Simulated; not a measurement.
# Ge2BaAl2Cr, a composed functional: a self-consistent calculation at fixed positions

Program: an electronic-structure code (development build), plane waves with its own PAW datasets. The cell is a crystal's, with a point defect. It was generated, and needn't be a real material.

## Input

Lengths are in Å, energies in eV and positions fractional. Keys for the starting density, mixing and convergence are left out.

```yaml
crystal:
  lattice:
    - [-0.021424, 4.188429, -0.028238]
    - [4.421107, -0.021424, -0.040636]
    - [2.265156, 2.128888, -7.076346]
  atoms:
    - { symbol: Ge, position: [0.365477, 0.358966, 0.263592] }
    - { symbol: Ge, position: [0.642763, 0.645277, 0.731473] }
    - { symbol: Ba, position: [0.989294, 0.988045, 0.009838] }
    - { symbol: Al, position: [0.747316, 0.263529, 0.482308] }
    - { symbol: Al, position: [0.258728, 0.758795, 0.504516] }
    - { symbol: Cr, position: [0.183896, 0.252859, 0.552477] }
kpoints:
  mp_grid: { grid: [5, 4, 3], shift: [0.5, 0.5, 0.5] }
magnetization:
  spin_polarized: false
scf:
  occupations: { method: fermi_dirac }
  lower_state_search: "off"
hamiltonian:
  pseudopotentials: { kind: paw }
  xc: { exchange: { slater: 0.28, rpw86: 0.72 }, correlation: pbesol }
basis:
  ecutwfc: 420
```

## Result

- Free energy: -18964.5353 eV per cell, -3160.7559 eV per atom (its zero depends on the PAW datasets)
- Energy extrapolated to zero smearing: -18964.4564 eV per cell
- Valence electrons: 58
- k-points at the start of the run: 30
- Spin: not polarised

Electrons near each atom are the smooth valence density's integral over a sphere (radii in Å: Ge 1.40, Ba 1.40, Al 1.40, Cr 1.40). The spheres may overlap, only waves up to 11 Å⁻¹ are summed, and the values aren't ionic charges.

| Atom | Electrons |
|---|---|
| Ge 1 | 13.45 |
| Ge 2 | 12.86 |
| Ba 3 | 7.36 |
| Al 4 | 2.78 |
| Al 5 | 2.58 |
| Cr 6 | 14.51 |

Long-wave Fourier components of the smooth valence density, as its integral over the cell times exp(-iG·r), in electrons:

| h k l | d, Å | Re | Im |
|---|---|---|---|
| 0 0 1 | 7.040 | -11.5 | 3.53 |
| 0 1 1 | 4.240 | -7.17 | 10.8 |
| 0 1 0 | 4.195 | -9.09 | -10.8 |
| 1 0 1 | 4.029 | -11.2 | 11.4 |
| 1 0 0 | 4.000 | -4.86 | -9.56 |
| 0 0 2 | 3.520 | -6.05 | -7.47 |
| 0 1 2 | 3.248 | 13.3 | -7.83 |
| 0 1 -1 | 3.189 | 17.8 | 9.48 |
| 1 0 2 | 3.146 | 16.8 | -9.70 |
| 1 0 -1 | 3.104 | 13.3 | 7.06 |
| 1 -1 0 | 3.056 | 30.8 | 3.74 |
| 1 1 1 | 3.025 | 31.4 | 0.53 |
| 1 -1 -1 | 2.806 | -4.09 | -5.95 |
| 1 1 2 | 2.802 | -5.04 | 2.25 |

This state isn't known to be the ground state.
